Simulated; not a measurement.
# Mg2In4S8, a composed functional: a self-consistent calculation at fixed positions

Program: an electronic-structure code (development build), plane waves with its own PAW datasets. The cell is disordered. It was generated, and needn't be a real material.

## Input

Lengths are in Å, energies in eV and positions fractional. Keys for the starting density, mixing and convergence are left out.

```yaml
crystal:
  lattice:
    - [7.541783, 0.712312, -1.222216]
    - [0.116989, 6.470271, 0.041143]
    - [-0.668611, 1.18674, 6.828057]
  atoms:
    - { symbol: Mg, position: [0.401404, 0.492651, 0.171603] }
    - { symbol: Mg, position: [0.620332, 0.268037, 0.614947] }
    - { symbol: In, position: [0.236386, 0.553838, 0.531866] }
    - { symbol: In, position: [0.95272, 0.400055, 0.126533] }
    - { symbol: In, position: [0.852133, 0.806887, 0.773895] }
    - { symbol: In, position: [0.246031, 0.962412, 0.18812] }
    - { symbol: S, position: [0.577871, 0.827192, 0.000248] }
    - { symbol: S, position: [0.233717, 0.818756, 0.820737] }
    - { symbol: S, position: [0.687572, 0.142859, 0.231963] }
    - { symbol: S, position: [0.386101, 0.214322, 0.886325] }
    - { symbol: S, position: [0.874663, 0.760781, 0.303797] }
    - { symbol: S, position: [0.006745, 0.195137, 0.804253] }
    - { symbol: S, position: [0.466316, 0.87773, 0.599657] }
    - { symbol: S, position: [0.15115, 0.13415, 0.509294] }
kpoints:
  mp_grid: { grid: [3, 3, 3], shift: [0.0, 0.0, 0.0] }
magnetization:
  spin_polarized: false
scf:
  occupations: { method: cold, width: 0.2957 }
  lower_state_search: "off"
hamiltonian:
  pseudopotentials: { kind: paw }
  xc:
    exchange: { pbe: { weight: 1.0, kappa: 0.978, mu: 0.151 } }
    correlation: lyp
basis:
  ecutwfc: 420
```

## Result

- Free energy: -33100.1965 eV per cell, -2364.2998 eV per atom (its zero depends on the PAW datasets)
- Energy extrapolated to zero smearing: -33100.1933 eV per cell
- Valence electrons: 120
- k-points at the start of the run: 14
- Spin: not polarised

Electrons near each atom are the smooth valence density's integral over a sphere (radii in Å: Mg 1.40, In 1.40, S 1.32). The spheres may overlap, only waves up to 11 Å⁻¹ are summed, and the values aren't ionic charges.

| Atom | Electrons |
|---|---|
| Mg 1 | 8.72 |
| Mg 2 | 8.65 |
| In 3 | 11.34 |
| In 4 | 11.30 |
| In 5 | 11.30 |
| In 6 | 11.34 |
| S 7 | 5.08 |
| S 8 | 5.19 |
| S 9 | 5.05 |
| S 10 | 5.12 |
| S 11 | 5.05 |
| S 12 | 5.14 |
| S 13 | 5.16 |
| S 14 | 5.12 |

Long-wave Fourier components of the smooth valence density, as its integral over the cell times exp(-iG·r), in electrons:

| h k l | d, Å | Re | Im |
|---|---|---|---|
| 1 0 0 | 7.366 | 2.08 | -12.7 |
| 0 0 1 | 6.620 | 2.80 | -1.05 |
| 0 1 0 | 6.292 | 2.80 | 1.18 |
| 1 0 -1 | 5.716 | 11.0 | 5.27 |
| 1 1 0 | 5.206 | 0.43 | 4.78 |
| 0 1 1 | 5.123 | -1.33 | 8.59 |
| 1 -1 0 | 4.451 | -4.27 | 0.15 |
| 1 0 1 | 4.390 | -4.42 | 3.95 |
| 1 -1 -1 | 4.357 | 2.27 | -8.60 |
| 0 1 -1 | 4.151 | 7.52 | -6.33 |
| 1 1 -1 | 4.116 | 3.66 | -11.6 |
| 1 1 1 | 4.069 | -18.6 | -17.1 |
| 2 0 0 | 3.683 | -7.51 | 9.87 |
| 2 0 -1 | 3.645 | 5.65 | 13.4 |

This state isn't known to be the ground state.
